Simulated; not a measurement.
# PS4Mo2, HSE06: a self-consistent calculation at fixed positions

Program: an electronic-structure code (development build), plane waves with its own PAW datasets. The cell is a known structure type with other elements put in, at an estimated volume. It was generated, and needn't be a real material.

## Input

Lengths are in Å, energies in eV and positions fractional. Keys for the starting density, mixing and convergence are left out.

```yaml
crystal:
  lattice:
    - [0.0, 3.347008, 0.0]
    - [3.773611, -1.673504, 5.272401]
    - [2.911724, 0.0, -5.272401]
  atoms:
    - { symbol: P, position: [0.0, 0.0, 0.0] }
    - { symbol: S, position: [0.3622, 0.7244, 0.0228] }
    - { symbol: S, position: [0.6378, 0.2756, 0.9772] }
    - { symbol: S, position: [0.1045, 0.209, 0.4411] }
    - { symbol: S, position: [0.8955, 0.791, 0.5589] }
    - { symbol: Mo, position: [0.2569, 0.5138, 0.3095] }
    - { symbol: Mo, position: [0.7431, 0.4862, 0.6905] }
kpoints:
  mp_grid: { grid: [4, 2, 2], shift: [0, 0, 0] }
magnetization:
  spin_polarized: false
scf:
  occupations: { method: fermi_dirac }
hamiltonian:
  pseudopotentials: { kind: paw }
  xc: hse06
basis:
  ecutwfc: 420
```

## Result

The hybrid ran on the mesh above. Its free energy and density were then corrected to a 6×3×4 mesh, by adding the change that a PBE run showed between the two meshes.

- Free energy: -14283.9709 eV per cell, -2040.5673 eV per atom (its zero depends on the PAW datasets)
- Valence electrons: 57
- k-points at the start of the run: 12
- Spin: not polarised

Electrons near each atom are the smooth valence density's integral over a sphere (radii in Å: P 1.39, S 1.32, Mo 1.40). The spheres may overlap, only waves up to 11 Å⁻¹ are summed, and the values aren't ionic charges.

| Atom | Electrons |
|---|---|
| P 1 | 4.42 |
| S 2 | 5.43 |
| S 3 | 5.43 |
| S 4 | 5.54 |
| S 5 | 5.54 |
| Mo 6 | 12.71 |
| Mo 7 | 12.71 |

Long-wave Fourier components of the smooth valence density, as its integral over the cell times exp(-iG·r), in electrons:

| h k l | d, Å | Re | Im |
|---|---|---|---|
| 0 1 0 | 5.852 | -18.7 | 0.00 |
| 0 0 1 | 5.436 | -4.36 | 0.00 |
| 0 1 -1 | 5.272 | 8.16 | 0.00 |
| 0 1 1 | 3.332 | 5.94 | 0.00 |
| 0 2 -1 | 3.219 | -0.92 | 0.00 |
| 1 0 0 | 3.218 | 2.00 | 0.00 |
| 1 -1 0 | 3.218 | 2.01 | 0.00 |
| 0 1 -2 | 3.009 | 9.02 | 0.00 |
| 0 2 0 | 2.926 | 7.28 | 0.00 |
| 1 0 -1 | 2.925 | 10.4 | 0.00 |
| 1 -1 1 | 2.925 | 10.5 | 0.00 |
| 0 0 2 | 2.718 | -1.34 | 0.00 |
| 0 2 -2 | 2.636 | -17.0 | 0.00 |
| 1 0 1 | 2.636 | -17.7 | 0.00 |

This state isn't known to be the ground state.
